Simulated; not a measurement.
# Be2Li2P2, a composed functional: a self-consistent calculation at fixed positions

Program: an electronic-structure code (development build), plane waves with its own PAW datasets. The cell is a slab in vacuum. It was generated, and needn't be a real material.

## Input

Lengths are in Å, energies in eV and positions fractional. Keys for the starting density, mixing and convergence are left out.

```yaml
crystal:
  lattice:
    - [5.625883, 0.0, 0.0]
    - [-0.095362, -3.606459, 0.0]
    - [0.0, 0.0, 18.87010544]
  atoms:
    - { symbol: Be, position: [0.004506, 0.98713, 0.45044793] }
    - { symbol: Be, position: [0.987735, 0.491523, 0.54197661] }
    - { symbol: Li, position: [0.635833, 0.00386, 0.54955207] }
    - { symbol: Li, position: [0.33751, 0.515829, 0.45130491] }
    - { symbol: P, position: [0.191076, 0.993262, 0.54767742] }
    - { symbol: P, position: [0.778775, 0.487518, 0.45318649] }
kpoints:
  mp_grid: { grid: [3, 5, 1], shift: [0.0, 0.0, 0.0] }
magnetization:
  spin_polarized: false
scf:
  occupations: { method: fermi_dirac }
  lower_state_search: "off"
hamiltonian:
  pseudopotentials: { kind: paw }
  xc: { exchange: r2scan, correlation: pbesol }
efield:
  axis: 3
  dipole_correction: true
basis:
  ecutwfc: 500
```

## Result

- Free energy: -2123.5988 eV per cell, -353.9331 eV per atom (its zero depends on the PAW datasets)
- Energy extrapolated to zero smearing: -2123.5941 eV per cell
- Valence electrons: 20
- k-points at the start of the run: 8
- Spin: not polarised

Electrons near each atom are the smooth valence density's integral over a sphere (radii in Å: Be 1.31, Li 1.40, P 1.39). The spheres may overlap, only waves up to 11 Å⁻¹ are summed, and the values aren't ionic charges.

| Atom | Electrons |
|---|---|
| Be 1 | 2.07 |
| Be 2 | 2.28 |
| Li 3 | 2.62 |
| Li 4 | 2.66 |
| P 5 | 4.76 |
| P 6 | 4.74 |

Long-wave Fourier components of the smooth valence density, as its integral over the cell times exp(-iG·r), in electrons:

| h k l | d, Å | Re | Im |
|---|---|---|---|
| 0 0 1 | 18.870 | -18.7 | -0.05 |
| 0 0 2 | 9.435 | 15.1 | 0.07 |
| 0 0 3 | 6.290 | -10.3 | -0.07 |
| 1 0 0 | 5.624 | 1.95 | 0.04 |
| 1 0 1 | 5.390 | -0.60 | 0.03 |
| 1 0 -1 | 5.390 | -2.98 | -0.11 |
| 1 0 2 | 4.831 | -0.59 | -0.10 |
| 1 0 -2 | 4.831 | 3.34 | 0.14 |
| 0 0 4 | 4.718 | 5.32 | 0.04 |
| 1 0 3 | 4.192 | 1.20 | 0.13 |
| 1 0 -3 | 4.192 | -2.98 | -0.15 |
| 0 0 5 | 3.774 | -1.17 | -0.02 |
| 1 0 4 | 3.614 | -1.08 | -0.12 |
| 1 0 -4 | 3.614 | 2.11 | 0.13 |

This state isn't known to be the ground state.
